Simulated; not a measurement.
# RbO2Tb, PBE: a self-consistent calculation at fixed positions

Program: an electronic-structure code (development build), plane waves with its own PAW datasets. The cell is a known structure type with other elements put in, then strained and with its atoms displaced. It was generated, and needn't be a real material.

## Input

Lengths are in Å, energies in eV and positions fractional. Keys for the starting density, mixing and convergence are left out.

```yaml
crystal:
  lattice:
    - [1.656608, 2.940319, -0.027312]
    - [-1.725923, 2.980338, -0.018255]
    - [0.006071, -2.023032, 6.461376]
  atoms:
    - { symbol: Rb, position: [0.000115, 0.018127, 0.986003] }
    - { symbol: O, position: [0.233803, 0.211869, 0.674259] }
    - { symbol: O, position: [0.796652, 0.734641, 0.317116] }
    - { symbol: Tb, position: [0.527793, 0.50224, 0.5006] }
kpoints:
  mp_grid: { grid: [6, 6, 3], shift: [0.0, 0.0, 0.0] }
magnetization:
  spin_polarized: false
scf:
  occupations: { method: fermi_dirac, width: 0.015 }
  lower_state_search: "off"
hamiltonian:
  pseudopotentials: { kind: paw }
  xc: pbe
basis:
  ecutwfc: 420
```

## Result

- Free energy: -14345.1963 eV per cell, -3586.2991 eV per atom (its zero depends on the PAW datasets)
- Energy extrapolated to zero smearing: -14345.1903 eV per cell
- Valence electrons: 40
- k-points at the start of the run: 56
- Spin: not polarised

Electrons near each atom are the smooth valence density's integral over a sphere (radii in Å: Rb 1.40, O 0.95, Tb 1.40). The spheres may overlap, only waves up to 11 Å⁻¹ are summed, and the values aren't ionic charges.

| Atom | Electrons |
|---|---|
| Rb 1 | 7.54 |
| O 2 | 5.70 |
| O 3 | 5.66 |
| Tb 4 | 17.17 |

Long-wave Fourier components of the smooth valence density, as its integral over the cell times exp(-iG·r), in electrons:

| h k l | d, Å | Re | Im |
|---|---|---|---|
| 0 0 1 | 6.446 | -14.4 | 0.55 |
| 0 0 2 | 3.223 | 10.7 | 0.36 |
| 1 1 -1 | 2.932 | -5.63 | 1.36 |
| 0 1 0 | 2.931 | -6.75 | -0.20 |
| 1 0 0 | 2.869 | -5.37 | 1.77 |
| 0 1 -1 | 2.838 | 6.84 | -2.04 |
| 1 1 0 | 2.818 | 6.28 | -3.13 |
| 1 0 -1 | 2.793 | 6.25 | -1.17 |
| 1 1 -2 | 2.542 | 19.6 | -2.62 |
| 0 1 1 | 2.525 | 20.1 | 1.09 |
| 1 0 1 | 2.478 | 19.1 | -1.91 |
| 0 1 -2 | 2.357 | -1.31 | -0.11 |
| 1 0 -2 | 2.338 | -1.81 | 0.36 |
| 1 1 1 | 2.333 | -1.60 | 2.17 |

This state isn't known to be the ground state.
